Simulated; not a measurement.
# I, a composed functional: a self-consistent calculation at fixed positions

Program: an electronic-structure code (development build), plane waves with its own PAW datasets. The system is an isolated atom, molecule or cluster in a periodic box.

## Input

Lengths are in Å, energies in eV and positions fractional. Keys for the starting density, mixing and convergence are left out.

```yaml
crystal:
  lattice:
    - [9.778402, 0.0, 0.0]
    - [0.0, 10.469042, 0.0]
    - [0.0, 0.0, 10.95647]
  atoms:
    - { symbol: I, position: [0.816495, 0.381482, 0.718343] }
kpoints:
  mp_grid: { grid: [1, 1, 1], shift: [0.0, 0.0, 0.0] }
magnetization:
  spin_polarized: false
scf:
  occupations: { method: fermi_dirac }
  lower_state_search: "off"
hamiltonian:
  pseudopotentials: { kind: paw }
  xc: { exchange: r2scan, correlation: pbe }
basis:
  ecutwfc: 500
```

## Result

- Free energy: -7526.0941 eV per cell, -7526.0941 eV per atom (its zero depends on the PAW datasets)
- Energy extrapolated to zero smearing: -7525.9589 eV per cell
- Valence electrons: 17
- k-points at the start of the run: 1
- Spin: not polarised

Electrons near each atom are the smooth valence density's integral over a sphere (radii in Å: I 1.40). The spheres may overlap, only waves up to 11 Å⁻¹ are summed, and the values aren't ionic charges.

| Atom | Electrons |
|---|---|
| I 1 | 14.89 |

Long-wave Fourier components of the smooth valence density, as its integral over the cell times exp(-iG·r), in electrons:

| h k l | d, Å | Re | Im |
|---|---|---|---|
| 0 0 1 | 10.957 | -3.20 | 15.9 |
| 0 1 0 | 10.469 | -11.9 | -10.9 |
| 1 0 0 | 9.778 | 6.50 | 14.6 |
| 0 1 1 | 7.569 | 12.5 | -9.05 |
| 0 1 -1 | 7.569 | -8.00 | 13.2 |
| 1 0 1 | 7.295 | -14.9 | 3.32 |
| 1 0 -1 | 7.295 | 12.5 | -8.86 |
| 1 1 0 | 7.146 | 4.90 | -14.4 |
| 1 -1 0 | 7.146 | -14.0 | -6.05 |
| 1 1 1 | 5.986 | 12.6 | 7.32 |
| 1 1 -1 | 5.986 | -14.5 | -1.86 |
| 1 -1 1 | 5.986 | 8.32 | -12.0 |
| 1 -1 -1 | 5.986 | -3.03 | 14.3 |
| 0 0 2 | 5.478 | -13.1 | -5.50 |

This state isn't known to be the ground state.
